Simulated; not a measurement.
# Ba2Sb2Ni4Se8, r2SCAN: a self-consistent calculation at fixed positions

Program: an electronic-structure code (development build), plane waves with its own PAW datasets. The cell is a slab in vacuum. It was generated, and needn't be a real material.

## Input

Lengths are in Å, energies in eV and positions fractional. Keys for the starting density, mixing and convergence are left out.

```yaml
crystal:
  lattice:
    - [6.716449, 0.0, 0.0]
    - [-3.132979, -12.861684, 0.0]
    - [0.0, 0.0, 21.05859691]
  atoms:
    - { symbol: Ba, position: [0.749405, 0.937913, 0.44846323] }
    - { symbol: Ba, position: [0.931224, 0.3346, 0.57495696] }
    - { symbol: Sb, position: [0.195838, 0.69154, 0.4532345] }
    - { symbol: Sb, position: [0.422525, 0.23035, 0.40363563] }
    - { symbol: Ni, position: [0.731495, 0.712328, 0.56865668] }
    - { symbol: Ni, position: [0.259807, 0.997672, 0.5312899] }
    - { symbol: Ni, position: [0.630965, 0.50699, 0.51117212] }
    - { symbol: Ni, position: [0.344798, 0.185703, 0.59636437] }
    - { symbol: Se, position: [0.221425, 0.87641, 0.43436124] }
    - { symbol: Se, position: [0.961127, 0.886024, 0.59018316] }
    - { symbol: Se, position: [0.441788, 0.379604, 0.5943942] }
    - { symbol: Se, position: [0.718094, 0.376926, 0.43292685] }
    - { symbol: Se, position: [0.580148, 0.672891, 0.46667288] }
    - { symbol: Se, position: [0.609666, 0.092858, 0.55926517] }
    - { symbol: Se, position: [0.995191, 0.601315, 0.55094396] }
    - { symbol: Se, position: [0.135123, 0.151952, 0.48559126] }
kpoints:
  mp_grid: { grid: [3, 2, 1], shift: [0.5, 0.5, 0.0] }
magnetization:
  spin_polarized: false
scf:
  occupations: { method: fermi_dirac, width: 0.0127 }
  lower_state_search: "off"
hamiltonian:
  pseudopotentials: { kind: paw }
  xc: r2scan
efield:
  axis: 3
  dipole_correction: true
basis:
  ecutwfc: 500
```

## Result

- Free energy: -92136.8110 eV per cell, -5758.5507 eV per atom (its zero depends on the PAW datasets)
- Energy extrapolated to zero smearing: -92136.8049 eV per cell
- Valence electrons: 250
- k-points at the start of the run: 3
- Spin: not polarised

Electrons near each atom are the smooth valence density's integral over a sphere (radii in Å: Ba 1.40, Sb 1.40, Ni 1.38, Se 1.40). The spheres may overlap, only waves up to 11 Å⁻¹ are summed, and the values aren't ionic charges.

| Atom | Electrons |
|---|---|
| Ba 1 | 7.28 |
| Ba 2 | 7.28 |
| Sb 3 | 13.07 |
| Sb 4 | 12.98 |
| Ni 5 | 17.23 |
| Ni 6 | 17.32 |
| Ni 7 | 17.27 |
| Ni 8 | 17.15 |
| Se 9 | 15.08 |
| Se 10 | 14.86 |
| Se 11 | 14.97 |
| Se 12 | 14.97 |
| Se 13 | 15.04 |
| Se 14 | 14.97 |
| Se 15 | 14.98 |
| Se 16 | 14.97 |

Long-wave Fourier components of the smooth valence density, as its integral over the cell times exp(-iG·r), in electrons:

| h k l | d, Å | Re | Im |
|---|---|---|---|
| 0 0 1 | 21.059 | -227 | 21.7 |
| 0 1 0 | 12.862 | 5.82 | -1.99 |
| 0 1 1 | 10.976 | -0.09 | -0.09 |
| 0 1 -1 | 10.976 | -9.10 | -4.11 |
| 0 0 2 | 10.529 | 166 | -35.7 |
| 0 1 2 | 8.147 | -6.46 | 8.17 |
| 0 1 -2 | 8.147 | 9.18 | 15.7 |
| 0 0 3 | 7.019 | -87.6 | 37.8 |
| 1 0 0 | 6.526 | -24.1 | -5.49 |
| 1 -1 0 | 6.470 | 35.8 | -80.1 |
| 0 2 0 | 6.431 | -13.1 | -15.7 |
| 1 0 1 | 6.233 | 15.8 | 7.10 |
| 1 0 -1 | 6.233 | 25.2 | 0.50 |
| 1 -1 1 | 6.185 | -23.9 | 89.5 |

This state isn't known to be the ground state.
